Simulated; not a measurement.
# C2, r2SCAN: a self-consistent calculation at fixed positions

Program: an electronic-structure code (development build), plane waves with its own PAW datasets. The cell is a slab in vacuum. It was generated, and needn't be a real material.

## Input

Lengths are in Å, energies in eV and positions fractional. Keys for the starting density, mixing and convergence are left out.

```yaml
crystal:
  lattice:
    - [2.550283, 0.0, 0.0]
    - [1.250468, -2.214002, 0.0]
    - [0.0, 0.0, 13.780293]
  atoms:
    - { symbol: C, position: [0.111402, 0.155338, 0.053894] }
    - { symbol: C, position: [0.490722, 0.412004, 0.09017] }
kpoints:
  mp_grid: { grid: [8, 8, 1], shift: [0.0, 0.0, 0.0] }
magnetization:
  spin_polarized: false
scf:
  occupations: { method: methfessel_paxton, width: 0.1538 }
  lower_state_search: "off"
hamiltonian:
  pseudopotentials: { kind: paw }
  xc: r2scan
basis:
  ecutwfc: 500
```

## Result

- Free energy: -500.6479 eV per cell, -250.3239 eV per atom (its zero depends on the PAW datasets)
- Energy extrapolated to zero smearing: -500.6477 eV per cell
- Valence electrons: 8
- k-points at the start of the run: 34
- Spin: not polarised

Electrons near each atom are the smooth valence density's integral over a sphere (radii in Å: C 1.06). The spheres may overlap, only waves up to 11 Å⁻¹ are summed, and the values aren't ionic charges.

| Atom | Electrons |
|---|---|
| C 1 | 4.21 |
| C 2 | 4.21 |

Long-wave Fourier components of the smooth valence density, as its integral over the cell times exp(-iG·r), in electrons:

| h k l | d, Å | Re | Im |
|---|---|---|---|
| 0 0 1 | 13.780 | 6.94 | -3.38 |
| 0 0 2 | 6.890 | 4.29 | -5.46 |
| 0 0 3 | 4.593 | 1.24 | -5.72 |
| 0 0 4 | 3.445 | -1.10 | -4.51 |
| 0 0 5 | 2.756 | -2.22 | -2.69 |
| 0 0 6 | 2.297 | -2.27 | -1.03 |
| 1 0 0 | 2.221 | -0.35 | -1.05 |
| 0 1 0 | 2.214 | -0.43 | -1.99 |
| 1 1 0 | 2.199 | 1.05 | -0.62 |
| 1 0 1 | 2.192 | -0.55 | -0.56 |
| 1 0 -1 | 2.192 | 0.18 | -1.34 |
| 0 1 1 | 2.186 | -1.08 | -1.38 |
| 0 1 -1 | 2.186 | 0.52 | -2.13 |
| 1 1 1 | 2.172 | 0.80 | -1.21 |

This state isn't known to be the ground state.
